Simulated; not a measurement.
# N2O8Ag4, a composed functional: a self-consistent calculation at fixed positions

Program: an electronic-structure code (development build), plane waves with its own PAW datasets. The cell is a known structure type with other elements put in, at an estimated volume, with no exact symmetry. It was generated, and needn't be a real material.

## Input

Lengths are in Å, energies in eV and positions fractional. Keys for the starting density, mixing and convergence are left out.

```yaml
crystal:
  lattice:
    - [-5.60766731, -0.00025265, 0.00197925]
    - [2.80208759, -0.00480731, 4.94361518]
    - [2.80410977, 6.12171914, -0.00710212]
  atoms:
    - { symbol: "N", position: [0.127418, 0.255748, 0.256103] }
    - { symbol: "N", position: [0.881724, 0.764821, 0.747153] }
    - { symbol: O, position: [0.28279, 0.405868, 0.110923] }
    - { symbol: O, position: [0.141798, 0.426153, 0.395909] }
    - { symbol: O, position: [0.2565, 0.078843, 0.378023] }
    - { symbol: O, position: [0.83735, 0.078012, 0.110717] }
    - { symbol: O, position: [0.71609, 0.573533, 0.890769] }
    - { symbol: O, position: [0.870603, 0.581425, 0.624047] }
    - { symbol: O, position: [0.752325, 0.921779, 0.613462] }
    - { symbol: O, position: [0.171451, 0.918214, 0.888695] }
    - { symbol: Ag, position: [0.438843, 0.879046, 0.246688] }
    - { symbol: Ag, position: [0.797455, 0.608313, 0.253869] }
    - { symbol: Ag, position: [0.561344, 0.112392, 0.756228] }
    - { symbol: Ag, position: [0.187577, 0.388267, 0.736533] }
kpoints:
  mp_grid: { grid: [4, 4, 3], shift: [0.5, 0.0, 0.5] }
magnetization:
  spin_polarized: false
scf:
  occupations: { method: gaussian, width: 0.0569 }
  lower_state_search: "off"
hamiltonian:
  pseudopotentials: { kind: paw }
  xc: { exchange: r2scan, correlation: pbesol }
basis:
  ecutwfc: 500
```

## Result

- Free energy: -35758.5080 eV per cell, -2554.1791 eV per atom (its zero depends on the PAW datasets)
- Energy extrapolated to zero smearing: -35758.5019 eV per cell
- Valence electrons: 134
- k-points at the start of the run: 24
- Spin: not polarised

Electrons near each atom are the smooth valence density's integral over a sphere (radii in Å: N 1.02, O 0.95, Ag 1.40). The spheres may overlap, only waves up to 11 Å⁻¹ are summed, and the values aren't ionic charges.

| Atom | Electrons |
|---|---|
| N 1 | 5.60 |
| N 2 | 5.74 |
| O 3 | 5.71 |
| O 4 | 5.73 |
| O 5 | 5.71 |
| O 6 | 5.71 |
| O 7 | 5.62 |
| O 8 | 5.75 |
| O 9 | 5.81 |
| O 10 | 5.78 |
| Ag 11 | 17.85 |
| Ag 12 | 17.83 |
| Ag 13 | 17.83 |
| Ag 14 | 17.88 |

Long-wave Fourier components of the smooth valence density, as its integral over the cell times exp(-iG·r), in electrons:

| h k l | d, Å | Re | Im |
|---|---|---|---|
| 0 0 1 | 6.122 | -0.53 | 0.22 |
| 0 1 0 | 4.945 | -0.53 | 0.08 |
| 1 0 -1 | 4.534 | -3.63 | -0.81 |
| 1 -1 0 | 4.532 | -3.52 | 0.82 |
| 1 0 0 | 4.531 | -3.05 | -0.07 |
| 1 -1 -1 | 4.529 | 3.36 | 0.02 |
| 0 1 -1 | 3.850 | -16.6 | -0.36 |
| 0 1 1 | 3.843 | 20.7 | 0.57 |
| 1 0 -2 | 3.132 | 0.72 | 1.10 |
| 1 -1 1 | 3.131 | 0.89 | -3.24 |
| 1 0 1 | 3.129 | -4.25 | 2.81 |
| 1 -1 -2 | 3.128 | -4.97 | 1.99 |
| 0 0 2 | 3.061 | -51.6 | -1.08 |
| 2 -1 -1 | 2.804 | -1.88 | -0.64 |

This state isn't known to be the ground state.
